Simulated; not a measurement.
# CuCsCl3, r2SCANh: a self-consistent calculation at fixed positions

Program: an electronic-structure code (development build), plane waves with its own PAW datasets. The cell is a known structure type with other elements put in, at an estimated volume. It was generated, and needn't be a real material.

## Input

Lengths are in Å, energies in eV and positions fractional. Keys for the starting density, mixing and convergence are left out.

```yaml
crystal:
  lattice:
    - [5.332274, 0.0, 0.0]
    - [0.0, 5.332274, 0.0]
    - [0.0, 0.0, 5.332274]
  atoms:
    - { symbol: Cu, position: [0.5, 0.5, 0.5], spin: 1.0 }
    - { symbol: Cs, position: [0.0, 0.0, 0.0], spin: 0.0 }
    - { symbol: Cl, position: [0.5, 0.5, 0.0], spin: 0.0 }
    - { symbol: Cl, position: [0.0, 0.5, 0.5], spin: 0.0 }
    - { symbol: Cl, position: [0.5, 0.0, 0.5], spin: 0.0 }
kpoints:
  mp_grid: { grid: [2, 2, 2], shift: [0, 0, 0] }
magnetization:
  spin_polarized: true
scf:
  occupations: { method: fermi_dirac }
hamiltonian:
  pseudopotentials: { kind: paw }
  xc: r2scanh
basis:
  ecutwfc: 500
```

## Result

The hybrid ran on the mesh above. Its free energy and density were then corrected to a 4×4×4 mesh, by adding the change that an r2SCAN run showed between the two meshes.

- Free energy: -15572.6921 eV per cell, -3114.5384 eV per atom (its zero depends on the PAW datasets)
- Valence electrons: 49
- Spin: collinear
- Total spin moment of the cell: about 0.3 μB

Electrons near each atom are the smooth valence density's integral over a sphere (radii in Å: Cu 1.40, Cs 1.40, Cl 1.28). The spheres may overlap, only waves up to 11 Å⁻¹ are summed, and the values aren't ionic charges. The spin moments are the program's own, from other spheres that don't overlap.

| Atom | Electrons | Spin moment, μB |
|---|---|---|
| Cu 1 | 17.82 | 0.13 |
| Cs 2 | 6.69 | 0.00 |
| Cl 3 | 6.14 | 0.06 |
| Cl 4 | 6.14 | 0.06 |
| Cl 5 | 6.12 | 0.00 |

Long-wave Fourier components of the smooth valence density, as the integral over the cell of the density times exp(-iG·r), in electrons:

| h k l | d, Å | Re | Im |
|---|---|---|---|
| 0 0 1 | 5.332 | -16.6 | 0.00 |
| 0 1 0 | 5.332 | -16.7 | 0.00 |
| 1 0 0 | 5.332 | -16.6 | 0.00 |
| 0 1 1 | 3.771 | 15.4 | 0.00 |
| 0 1 -1 | 3.771 | 15.4 | 0.00 |
| 1 0 1 | 3.771 | 15.4 | 0.00 |
| 1 0 -1 | 3.771 | 15.4 | 0.00 |
| 1 1 0 | 3.771 | 15.4 | 0.00 |
| 1 -1 0 | 3.771 | 15.4 | 0.00 |
| 1 1 1 | 3.079 | -0.59 | 0.00 |
| 1 1 -1 | 3.079 | -0.59 | 0.00 |
| 1 -1 1 | 3.079 | -0.59 | 0.00 |
| 1 -1 -1 | 3.079 | -0.59 | 0.00 |
| 0 0 2 | 2.666 | 24.6 | 0.00 |

This state isn't known to be the ground state. The atoms' spin moments are those before the correction to the finer mesh.
